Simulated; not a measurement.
# Te4Nb2, r2SCAN: a self-consistent calculation at fixed positions

Program: an electronic-structure code (development build), plane waves with its own PAW datasets. The cell is a known structure type with other elements put in, then strained and with its atoms displaced. It was generated, and needn't be a real material.

## Input

Lengths are in Å, energies in eV and positions fractional. Keys for the starting density, mixing and convergence are left out.

```yaml
crystal:
  lattice:
    - [-0.020675, 3.825472, 0.0149]
    - [5.355048, -1.941879, -0.003317]
    - [-1.001884, 1.888526, -7.649512]
  atoms:
    - { symbol: Te, position: [0.204984, 0.312486, 0.964609] }
    - { symbol: Te, position: [0.837072, 0.762353, 0.042216] }
    - { symbol: Nb, position: [0.813875, 0.410649, 0.745186] }
    - { symbol: Nb, position: [0.238114, 0.66459, 0.33553] }
    - { symbol: Te, position: [0.532209, 0.784397, 0.621468] }
    - { symbol: Te, position: [0.389961, 0.178857, 0.40156] }
kpoints:
  mp_grid: { grid: [5, 4, 3], shift: [0.0, 0.5, 0.0] }
magnetization:
  spin_polarized: false
scf:
  occupations: { method: fermi_dirac }
  lower_state_search: "off"
hamiltonian:
  pseudopotentials: { kind: paw }
  xc: r2scan
basis:
  ecutwfc: 500
```

## Result

- Free energy: -37106.4832 eV per cell, -6184.4139 eV per atom (its zero depends on the PAW datasets)
- Energy extrapolated to zero smearing: -37106.4045 eV per cell
- Valence electrons: 90
- k-points at the start of the run: 30
- Spin: not polarised

Electrons near each atom are the smooth valence density's integral over a sphere (radii in Å: Te 1.40, Nb 1.40). The spheres may overlap, only waves up to 11 Å⁻¹ are summed, and the values aren't ionic charges.

| Atom | Electrons |
|---|---|
| Te 1 | 14.29 |
| Te 2 | 14.18 |
| Nb 3 | 11.30 |
| Nb 4 | 11.16 |
| Te 5 | 14.20 |
| Te 6 | 14.11 |

Long-wave Fourier components of the smooth valence density, as its integral over the cell times exp(-iG·r), in electrons:

| h k l | d, Å | Re | Im |
|---|---|---|---|
| 0 0 1 | 7.656 | -0.42 | 2.64 |
| 0 1 0 | 5.300 | -9.38 | 5.29 |
| 0 1 -1 | 4.648 | -10.4 | 3.59 |
| 0 1 1 | 4.116 | -4.23 | -8.87 |
| 0 0 2 | 3.828 | 11.6 | 5.54 |
| 1 -1 1 | 3.544 | 10.6 | -1.81 |
| 1 0 0 | 3.530 | -6.60 | -6.40 |
| 1 -1 0 | 3.487 | 6.65 | 1.12 |
| 1 0 1 | 3.451 | 7.23 | 5.93 |
| 0 1 -2 | 3.313 | -15.1 | 1.70 |
| 1 0 -1 | 3.006 | 32.2 | 6.44 |
| 1 -1 2 | 3.001 | 33.3 | -2.32 |
| 0 1 2 | 2.929 | 25.9 | -3.98 |
| 1 -1 -1 | 2.898 | 23.6 | 3.03 |

This state isn't known to be the ground state.
